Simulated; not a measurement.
# TeO2Tb2, PBE: a self-consistent calculation at fixed positions

Program: an electronic-structure code (development build), plane waves with its own PAW datasets. The cell is a known structure type with other elements put in, at an estimated volume. It was generated, and needn't be a real material.

## Input

Lengths are in Å, energies in eV and positions fractional. Keys for the starting density, mixing and convergence are left out.

```yaml
crystal:
  lattice:
    - [0.0, 3.990491, 0.0]
    - [3.990491, 0.0, 0.0]
    - [1.995245, 1.995245, -6.307546]
  atoms:
    - { symbol: Te, position: [0.0, 0.0, 0.0] }
    - { symbol: O, position: [0.25, 0.75, 0.5] }
    - { symbol: O, position: [0.75, 0.25, 0.5] }
    - { symbol: Tb, position: [0.33839, 0.33839, 0.32322] }
    - { symbol: Tb, position: [0.66161, 0.66161, 0.67678] }
kpoints:
  mp_grid: { grid: [5, 5, 3], shift: [0.5, 0.5, 0.0] }
magnetization:
  spin_polarized: false
scf:
  occupations: { method: fermi_dirac }
  lower_state_search: "off"
hamiltonian:
  pseudopotentials: { kind: paw }
  xc: pbe
basis:
  ecutwfc: 420
```

## Result

- Free energy: -28000.6928 eV per cell, -5600.1386 eV per atom (its zero depends on the PAW datasets)
- Energy extrapolated to zero smearing: -27999.9316 eV per cell
- Valence electrons: 66
- k-points at the start of the run: 24
- Spin: not polarised

Electrons near each atom are the smooth valence density's integral over a sphere (radii in Å: Te 1.40, O 0.95, Tb 1.40). The spheres may overlap, only waves up to 11 Å⁻¹ are summed, and the values aren't ionic charges.

| Atom | Electrons |
|---|---|
| Te 1 | 14.13 |
| O 2 | 5.68 |
| O 3 | 5.68 |
| Tb 4 | 16.91 |
| Tb 5 | 16.91 |

Long-wave Fourier components of the smooth valence density, as its integral over the cell times exp(-iG·r), in electrons:

| h k l | d, Å | Re | Im |
|---|---|---|---|
| 0 0 1 | 6.308 | -12.1 | 0.00 |
| 0 1 0 | 3.805 | -2.98 | 0.00 |
| 0 1 1 | 3.805 | -2.98 | 0.00 |
| 1 0 0 | 3.805 | -2.98 | 0.00 |
| 1 0 1 | 3.805 | -2.98 | 0.00 |
| 0 0 2 | 3.154 | 4.52 | 0.00 |
| 0 1 2 | 2.895 | 31.6 | 0.00 |
| 0 1 -1 | 2.895 | 31.6 | 0.00 |
| 1 0 2 | 2.895 | 31.6 | 0.00 |
| 1 0 -1 | 2.895 | 31.6 | 0.00 |
| 1 1 1 | 2.822 | 22.3 | 0.00 |
| 1 -1 0 | 2.822 | 22.3 | 0.00 |
| 1 1 0 | 2.576 | 7.07 | 0.00 |
| 1 1 2 | 2.576 | 7.07 | 0.00 |

This state isn't known to be the ground state.
